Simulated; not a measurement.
# Ge8Se2Ni3Fe6Mg, PBE: a self-consistent calculation at fixed positions

Program: an electronic-structure code (development build), plane waves with its own PAW datasets. The cell is a stack of two films. It was generated, and needn't be a real material.

## Input

Lengths are in Å, energies in eV and positions fractional. Keys for the starting density, mixing and convergence are left out.

```yaml
crystal:
  lattice:
    - [5.426303, -0.082616, -0.097132]
    - [2.612737, 4.443618, -0.191099]
    - [-0.244181, -0.413795, 12.608483]
  atoms:
    - { symbol: Ge, position: [0.606865, 0.292749, 0.055947] }
    - { symbol: Se, position: [0.551332, 0.247405, 0.304322] }
    - { symbol: Se, position: [0.912779, 0.703693, 0.141523] }
    - { symbol: Ge, position: [0.219759, 0.864013, 0.217179] }
    - { symbol: Ni, position: [0.050661, 0.300665, 0.0684] }
    - { symbol: Ni, position: [0.571301, 0.70559, 0.050485] }
    - { symbol: Ni, position: [0.676189, 0.470304, 0.20849] }
    - { symbol: Fe, position: [0.234852, 0.112413, 0.591099] }
    - { symbol: Fe, position: [0.24791, 0.622328, 0.598253] }
    - { symbol: Fe, position: [0.80517, 0.10282, 0.6344] }
    - { symbol: Fe, position: [0.688361, 0.144201, 0.899631] }
    - { symbol: Fe, position: [0.272072, 0.638333, 0.904785] }
    - { symbol: Fe, position: [0.294585, 0.13566, 0.923339] }
    - { symbol: Ge, position: [0.063078, 0.95349, 0.451554] }
    - { symbol: Ge, position: [0.419936, 0.239513, 0.446893] }
    - { symbol: Mg, position: [0.724246, 0.594182, 0.442735] }
    - { symbol: Ge, position: [0.79665, 0.600659, 0.644434] }
    - { symbol: Ge, position: [0.765873, 0.624014, 0.842959] }
    - { symbol: Ge, position: [0.096134, 0.979611, 0.779372] }
    - { symbol: Ge, position: [0.368022, 0.284377, 0.743149] }
kpoints:
  mp_grid: { grid: [4, 4, 2], shift: [0.0, 0.5, 0.5] }
magnetization:
  spin_polarized: false
scf:
  occupations: { method: fermi_dirac }
  lower_state_search: "off"
hamiltonian:
  pseudopotentials: { kind: paw }
  xc: pbe
basis:
  ecutwfc: 420
```

## Result

- Free energy: -91615.3555 eV per cell, -4580.7678 eV per atom (its zero depends on the PAW datasets)
- Energy extrapolated to zero smearing: -91614.9559 eV per cell
- Valence electrons: 304
- k-points at the start of the run: 16
- Spin: not polarised

Electrons near each atom are the smooth valence density's integral over a sphere (radii in Å: Ge 1.40, Se 1.40, Ni 1.38, Fe 1.40, Mg 1.40). The spheres may overlap, only waves up to 11 Å⁻¹ are summed, and the values aren't ionic charges.

| Atom | Electrons |
|---|---|
| Ge 1 | 13.90 |
| Se 2 | 15.79 |
| Se 3 | 15.80 |
| Ge 4 | 12.92 |
| Ni 5 | 18.31 |
| Ni 6 | 18.36 |
| Ni 7 | 18.49 |
| Fe 8 | 16.16 |
| Fe 9 | 15.88 |
| Fe 10 | 15.92 |
| Fe 11 | 16.35 |
| Fe 12 | 15.84 |
| Fe 13 | 16.19 |
| Ge 14 | 13.07 |
| Ge 15 | 13.60 |
| Mg 16 | 8.89 |
| Ge 17 | 13.08 |
| Ge 18 | 12.87 |
| Ge 19 | 13.36 |
| Ge 20 | 13.29 |

Long-wave Fourier components of the smooth valence density, as its integral over the cell times exp(-iG·r), in electrons:

| h k l | d, Å | Re | Im |
|---|---|---|---|
| 0 0 1 | 12.582 | 26.8 | 17.0 |
| 0 0 2 | 6.291 | 15.9 | -27.6 |
| 1 0 0 | 4.720 | -13.9 | 0.03 |
| 1 1 0 | 4.557 | 17.4 | -7.77 |
| 0 1 0 | 4.476 | -7.24 | -22.3 |
| 1 0 1 | 4.420 | 11.9 | 28.2 |
| 1 0 -1 | 4.418 | -33.0 | 1.91 |
| 1 1 -1 | 4.379 | 4.14 | -7.77 |
| 0 1 -1 | 4.307 | -22.9 | -16.0 |
| 1 1 1 | 4.197 | -21.4 | -28.3 |
| 0 0 3 | 4.194 | -10.0 | 16.6 |
| 0 1 1 | 4.132 | -13.2 | 23.9 |
| 1 1 -2 | 3.813 | 9.20 | -13.9 |
| 1 0 2 | 3.776 | 8.33 | -39.2 |

This state isn't known to be the ground state.
